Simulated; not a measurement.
# Cl4Be2, a composed functional: a self-consistent calculation at fixed positions

Program: an electronic-structure code (development build), plane waves with its own PAW datasets. The cell is a known structure type with other elements put in, at an estimated volume. It was generated, and needn't be a real material.

## Input

Lengths are in Å, energies in eV and positions fractional. Keys for the starting density, mixing and convergence are left out.

```yaml
crystal:
  lattice:
    - [0.0, 0.0, 5.22753]
    - [5.252051, 0.0, 0.0]
    - [2.626025, 4.906409, -2.613765]
  atoms:
    - { symbol: Cl, position: [0.11501, 0.09919, 0.23002] }
    - { symbol: Cl, position: [0.88499, 0.90081, 0.76998] }
    - { symbol: Cl, position: [0.38499, 0.32921, 0.76998] }
    - { symbol: Cl, position: [0.61501, 0.67079, 0.23002] }
    - { symbol: Be, position: [0.25, 0.0, 0.0] }
    - { symbol: Be, position: [0.75, 0.0, 0.0] }
kpoints:
  mp_grid: { grid: [2, 2, 2], shift: [0, 0, 0] }
magnetization:
  spin_polarized: false
scf:
  occupations: { method: fermi_dirac }
hamiltonian:
  pseudopotentials: { kind: paw }
  xc:
    exchange: pbe
    correlation: pbe
    exx: { coeff: 0.375, omega: 0.219 }
total_charge: -2
basis:
  ecutwfc: 420
```

## Result

The hybrid ran on the mesh above. Its free energy and density were then corrected to a 4×4×4 mesh, by adding the change that a PBE run showed between the two meshes.

- Free energy: -4501.3956 eV per cell, -750.2326 eV per atom (its zero depends on the PAW datasets)
- Valence electrons: 34
- k-points at the start of the run: 5
- Spin: not polarised

Electrons near each atom are the smooth valence density's integral over a sphere (radii in Å: Cl 1.28, Be 1.31). The spheres may overlap, only waves up to 11 Å⁻¹ are summed, and the values aren't ionic charges.

| Atom | Electrons |
|---|---|
| Cl 1 | 6.41 |
| Cl 2 | 6.41 |
| Cl 3 | 6.41 |
| Cl 4 | 6.41 |
| Be 5 | 2.58 |
| Be 6 | 2.58 |

Long-wave Fourier components of the smooth valence density, as its integral over the cell times exp(-iG·r), in electrons:

| h k l | d, Å | Re | Im |
|---|---|---|---|
| 0 0 1 | 4.906 | 5.09 | 0.00 |
| 0 1 1 | 4.630 | 5.70 | 0.00 |
| 0 1 0 | 4.630 | 5.70 | 0.00 |
| 1 1 1 | 2.957 | -13.1 | 0.00 |
| 1 1 -1 | 2.957 | 13.1 | 0.00 |
| 1 -1 0 | 2.957 | 13.1 | 0.00 |
| 1 -1 -2 | 2.957 | -13.1 | 0.00 |
| 0 1 2 | 2.776 | -0.84 | 0.00 |
| 0 1 -1 | 2.776 | -0.84 | 0.00 |
| 0 2 1 | 2.626 | -9.55 | 0.00 |
| 2 0 -1 | 2.614 | 10.9 | 0.00 |
| 0 0 2 | 2.453 | -9.11 | 0.00 |
| 0 2 2 | 2.315 | -0.70 | 0.00 |
| 0 2 0 | 2.315 | -0.70 | 0.00 |

This state isn't known to be the ground state.
